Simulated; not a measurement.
# Sr2RuO4, PBE: a self-consistent calculation at fixed positions

Program: an electronic-structure code (development build), plane waves with its own PAW datasets. The cell matches entry 1008659 of the Crystallography Open Database, at 1.006 times its volume per atom.

## Input

Lengths are in Å, energies in eV and positions fractional. Keys for the starting density, mixing and convergence are left out.

```yaml
crystal:
  lattice:
    - [0.0, 3.880065, 0.0]
    - [3.880065, 0.0, 0.0]
    - [1.940033, 1.940033, -6.377764]
  atoms:
    - { symbol: Sr, position: [0.3525, 0.3525, 0.295] }
    - { symbol: Sr, position: [0.6475, 0.6475, 0.705] }
    - { symbol: Ru, position: [0.0, 0.0, 0.0] }
    - { symbol: O, position: [0.5, 0.0, 0.0] }
    - { symbol: O, position: [0.0, 0.5, 0.0] }
    - { symbol: O, position: [0.1624, 0.1624, 0.6752] }
    - { symbol: O, position: [0.8376, 0.8376, 0.3248] }
kpoints:
  mp_grid: { grid: [5, 5, 3], shift: [0.5, 0.5, 0.5] }
magnetization:
  spin_polarized: false
scf:
  occupations: { method: fermi_dirac }
  lower_state_search: "off"
hamiltonian:
  pseudopotentials: { kind: paw }
  xc: pbe
basis:
  ecutwfc: 420
```

## Result

- Free energy: -15241.6763 eV per cell, -2177.3823 eV per atom (its zero depends on the PAW datasets)
- Energy extrapolated to zero smearing: -15241.6133 eV per cell
- Valence electrons: 60
- k-points at the start of the run: 24
- Spin: not polarised

Electrons near each atom are the smooth valence density's integral over a sphere (radii in Å: Sr 1.40, Ru 1.40, O 0.95). The spheres may overlap, only waves up to 11 Å⁻¹ are summed, and the values aren't ionic charges.

| Atom | Electrons |
|---|---|
| Sr 1 | 8.10 |
| Sr 2 | 8.10 |
| Ru 3 | 15.87 |
| O 4 | 5.76 |
| O 5 | 5.76 |
| O 6 | 5.63 |
| O 7 | 5.63 |

Long-wave Fourier components of the smooth valence density, as its integral over the cell times exp(-iG·r), in electrons:

| h k l | d, Å | Re | Im |
|---|---|---|---|
| 0 0 1 | 6.378 | 15.6 | 0.00 |
| 0 1 0 | 3.712 | 9.46 | 0.00 |
| 0 1 1 | 3.712 | 9.46 | 0.00 |
| 1 0 0 | 3.712 | 9.46 | 0.00 |
| 1 0 1 | 3.712 | 9.46 | 0.00 |
| 0 0 2 | 3.189 | 5.19 | 0.00 |
| 0 1 2 | 2.866 | 8.51 | 0.00 |
| 0 1 -1 | 2.866 | 8.51 | 0.00 |
| 1 0 2 | 2.866 | 8.51 | 0.00 |
| 1 0 -1 | 2.866 | 8.51 | 0.00 |
| 1 1 1 | 2.744 | 17.2 | 0.00 |
| 1 -1 0 | 2.744 | 17.2 | 0.00 |
| 1 1 0 | 2.520 | -5.57 | 0.00 |
| 1 1 2 | 2.520 | -5.57 | 0.00 |

This state isn't known to be the ground state.
